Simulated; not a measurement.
# NaSr11S12, r2SCAN: a self-consistent calculation at fixed positions

Program: an electronic-structure code (development build), plane waves with its own PAW datasets. The cell is a crystal's, with a point defect. It was generated, and needn't be a real material.

## Input

Lengths are in Å, energies in eV and positions fractional. Keys for the starting density, mixing and convergence are left out.

```yaml
crystal:
  lattice:
    - [0.0, 6.04361121, 6.04361121]
    - [6.04361121, 0.0, 6.04361121]
    - [9.06541681, 9.06541681, 0.0]
  atoms:
    - { symbol: Na, position: [0.0, 0.0, 0.0] }
    - { symbol: Sr, position: [0.0, 0.0, 0.333333333] }
    - { symbol: Sr, position: [0.0, 0.0, 0.666666667] }
    - { symbol: Sr, position: [0.0, 0.5, 0.0] }
    - { symbol: Sr, position: [0.0, 0.5, 0.333333333] }
    - { symbol: Sr, position: [0.0, 0.5, 0.666666667] }
    - { symbol: Sr, position: [0.5, 0.0, 0.0] }
    - { symbol: Sr, position: [0.5, 0.0, 0.333333333] }
    - { symbol: Sr, position: [0.5, 0.0, 0.666666667] }
    - { symbol: Sr, position: [0.5, 0.5, 0.0] }
    - { symbol: Sr, position: [0.5, 0.5, 0.333333333] }
    - { symbol: Sr, position: [0.5, 0.5, 0.666666667] }
    - { symbol: S, position: [0.25, 0.25, 0.166666667] }
    - { symbol: S, position: [0.25, 0.25, 0.5] }
    - { symbol: S, position: [0.25, 0.25, 0.833333333], spin: 0.1667 }
    - { symbol: S, position: [0.25, 0.75, 0.166666667], spin: 0.1667 }
    - { symbol: S, position: [0.25, 0.75, 0.5] }
    - { symbol: S, position: [0.25, 0.75, 0.833333333], spin: 0.1667 }
    - { symbol: S, position: [0.75, 0.25, 0.166666667], spin: 0.1667 }
    - { symbol: S, position: [0.75, 0.25, 0.5] }
    - { symbol: S, position: [0.75, 0.25, 0.833333333], spin: 0.1667 }
    - { symbol: S, position: [0.75, 0.75, 0.166666667], spin: 0.1667 }
    - { symbol: S, position: [0.75, 0.75, 0.5] }
    - { symbol: S, position: [0.75, 0.75, 0.833333333] }
kpoints:
  mp_grid: { grid: [3, 3, 2], shift: [0.0, 0.0, 0.5] }
magnetization:
  spin_polarized: true
scf:
  occupations: { method: fermi_dirac }
hamiltonian:
  pseudopotentials: { kind: paw }
  xc: r2scan
basis:
  ecutwfc: 500
```

## Result

- Free energy: -51519.8723 eV per cell, -2146.6613 eV per atom (its zero depends on the PAW datasets)
- Energy extrapolated to zero smearing: -51519.7286 eV per cell
- Valence electrons: 191
- k-points at the start of the run: 6
- Spin: collinear, with every site's spin moment under 0.01 μB

Electrons near each atom are the smooth valence density's integral over a sphere (radii in Å: Na 1.40, Sr 1.40, S 1.32). The spheres may overlap, only waves up to 11 Å⁻¹ are summed, and the values aren't ionic charges.

| Atom | Electrons |
|---|---|
| Na 1 | 8.20 |
| Sr 2 | 8.01 |
| Sr 3 | 8.01 |
| Sr 4 | 8.01 |
| Sr 5 | 8.01 |
| Sr 6 | 8.01 |
| Sr 7 | 8.01 |
| Sr 8 | 8.01 |
| Sr 9 | 8.01 |
| Sr 10 | 8.01 |
| Sr 11 | 8.02 |
| Sr 12 | 8.02 |
| S 13 | 5.38 |
| S 14 | 5.38 |
| S 15 | 5.33 |
| S 16 | 5.33 |
| S 17 | 5.38 |
| S 18 | 5.33 |
| S 19 | 5.33 |
| S 20 | 5.38 |
| S 21 | 5.33 |
| S 22 | 5.33 |
| S 23 | 5.38 |
| S 24 | 5.38 |

Long-wave Fourier components of the smooth valence density, as its integral over the cell times exp(-iG·r), in electrons:

| h k l | d, Å | Re | Im |
|---|---|---|---|
| 0 0 1 | 10.468 | -0.44 | 0.00 |
| 1 1 1 | 7.402 | -0.06 | 0.00 |
| 0 1 1 | 6.979 | 0.05 | 0.00 |
| 1 0 1 | 6.979 | 0.05 | 0.00 |
| 1 1 0 | 6.044 | 0.32 | 0.00 |
| 1 1 2 | 6.044 | 0.26 | 0.00 |
| 0 0 2 | 5.234 | 0.51 | 0.00 |
| 0 1 -1 | 5.078 | 0.64 | 0.00 |
| 1 0 -1 | 5.078 | 0.64 | 0.00 |
| 0 1 2 | 5.078 | 0.69 | 0.00 |
| 1 0 2 | 5.078 | 0.69 | 0.00 |
| 1 -1 0 | 4.274 | 1.08 | 0.00 |
| 1 1 -1 | 4.274 | 1.09 | 0.00 |
| 1 1 3 | 4.274 | 1.09 | 0.00 |

This state isn't known to be the ground state.
